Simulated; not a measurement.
# Hg8Co8Cl8Cu8, a composed functional: a self-consistent calculation at fixed positions

Program: an electronic-structure code (development build), plane waves with its own PAW datasets. The cell is disordered. It was generated, and needn't be a real material.

## Input

Lengths are in Å, energies in eV and positions fractional. Keys for the starting density, mixing and convergence are left out.

```yaml
crystal:
  lattice:
    - [9.460362, -0.514448, -0.405695]
    - [0.248587, 7.670659, -1.630566]
    - [1.298304, -0.848488, 9.971853]
  atoms:
    - { symbol: Hg, position: [0.065086, 0.23341, 0.391378] }
    - { symbol: Hg, position: [0.553746, 0.662659, 0.576604] }
    - { symbol: Hg, position: [0.105341, 0.997889, 0.863414] }
    - { symbol: Hg, position: [0.997514, 0.068568, 0.616385] }
    - { symbol: Co, position: [0.302705, 0.183099, 0.176666] }
    - { symbol: Co, position: [0.219033, 0.29026, 0.766709] }
    - { symbol: Co, position: [0.122911, 0.667814, 0.941729] }
    - { symbol: Co, position: [0.32055, 0.45242, 0.028843] }
    - { symbol: Co, position: [0.87362, 0.401231, 0.777723] }
    - { symbol: Co, position: [0.78133, 0.646656, 0.363291] }
    - { symbol: Co, position: [0.165143, 0.753759, 0.531216] }
    - { symbol: Co, position: [0.7218, 0.762311, 0.936302] }
    - { symbol: Hg, position: [0.858461, 0.535836, 0.071078] }
    - { symbol: Hg, position: [0.323673, 0.430677, 0.452997] }
    - { symbol: Hg, position: [0.297925, 0.065382, 0.482766] }
    - { symbol: Hg, position: [0.801409, 0.102075, 0.887746] }
    - { symbol: Cl, position: [0.099266, 0.487262, 0.638845] }
    - { symbol: Cl, position: [0.332793, 0.764653, 0.778079] }
    - { symbol: Cl, position: [0.805214, 0.392669, 0.490126] }
    - { symbol: Cl, position: [0.987508, 0.052855, 0.1318] }
    - { symbol: Cl, position: [0.549617, 0.862614, 0.390459] }
    - { symbol: Cl, position: [0.456485, 0.566564, 0.258552] }
    - { symbol: Cl, position: [0.722754, 0.96151, 0.619987] }
    - { symbol: Cl, position: [0.711527, 0.07001, 0.146541] }
    - { symbol: Cu, position: [0.569472, 0.422427, 0.785781] }
    - { symbol: Cu, position: [0.456903, 0.055424, 0.719977] }
    - { symbol: Cu, position: [0.164955, 0.85473, 0.232754] }
    - { symbol: Cu, position: [0.824003, 0.008928, 0.371346] }
    - { symbol: Cu, position: [0.083109, 0.496237, 0.241004] }
    - { symbol: Cu, position: [0.465374, 0.825811, 0.122973] }
    - { symbol: Cu, position: [0.880439, 0.709203, 0.66862] }
    - { symbol: Cu, position: [0.567955, 0.214276, 0.401694] }
kpoints:
  mp_grid: { grid: [2, 3, 2], shift: [0.0, 0.5, 0.0] }
magnetization:
  spin_polarized: false
scf:
  occupations: { method: fermi_dirac }
  lower_state_search: "off"
hamiltonian:
  pseudopotentials: { kind: paw }
  xc: { exchange: { rpbe: 0.48, rpw86: 0.52 }, correlation: pbe }
basis:
  ecutwfc: 420
```

## Result

- Free energy: -213866.5358 eV per cell, -6683.3292 eV per atom (its zero depends on the PAW datasets)
- Energy extrapolated to zero smearing: -213865.4985 eV per cell
- Valence electrons: 504
- k-points at the start of the run: 8
- Spin: not polarised

Electrons near each atom are the smooth valence density's integral over a sphere (radii in Å: Hg 1.40, Co 1.39, Cl 1.28, Cu 1.40). The spheres may overlap, only waves up to 11 Å⁻¹ are summed, and the values aren't ionic charges.

| Atom | Electrons |
|---|---|
| Hg 1 | 18.58 |
| Hg 2 | 18.51 |
| Hg 3 | 18.49 |
| Hg 4 | 18.58 |
| Co 5 | 15.88 |
| Co 6 | 15.99 |
| Co 7 | 15.87 |
| Co 8 | 15.88 |
| Co 9 | 16.00 |
| Co 10 | 15.96 |
| Co 11 | 16.01 |
| Co 12 | 15.92 |
| Hg 13 | 18.45 |
| Hg 14 | 18.57 |
| Hg 15 | 18.52 |
| Hg 16 | 18.51 |
| Cl 17 | 6.23 |
| Cl 18 | 6.15 |
| Cl 19 | 6.15 |
| Cl 20 | 6.17 |
| Cl 21 | 6.21 |
| Cl 22 | 6.17 |
| Cl 23 | 6.22 |
| Cl 24 | 6.15 |
| Cu 25 | 17.95 |
| Cu 26 | 18.02 |
| Cu 27 | 18.01 |
| Cu 28 | 18.05 |
| Cu 29 | 18.03 |
| Cu 30 | 17.96 |
| Cu 31 | 18.08 |
| Cu 32 | 18.03 |

Long-wave Fourier components of the smooth valence density, as its integral over the cell times exp(-iG·r), in electrons:

| h k l | d, Å | Re | Im |
|---|---|---|---|
| 0 0 1 | 9.638 | -38.2 | 11.6 |
| 1 0 0 | 9.443 | 33.4 | -22.4 |
| 0 1 0 | 7.523 | 7.64 | 2.61 |
| 1 0 1 | 7.074 | -15.1 | 11.0 |
| 0 1 -1 | 6.965 | -25.5 | 19.2 |
| 1 0 -1 | 6.458 | 35.8 | 1.86 |
| 1 1 0 | 5.924 | -23.1 | -1.02 |
| 1 -1 0 | 5.845 | 29.5 | -4.50 |
| 1 -1 1 | 5.753 | -3.55 | 21.0 |
| 1 1 -1 | 5.469 | -8.65 | -12.9 |
| 0 1 1 | 5.252 | -12.6 | 21.6 |
| 0 0 2 | 4.819 | -10.6 | 23.8 |
| 2 0 0 | 4.721 | -22.6 | 3.59 |
| 1 1 1 | 4.710 | 9.77 | 20.5 |

This state isn't known to be the ground state.
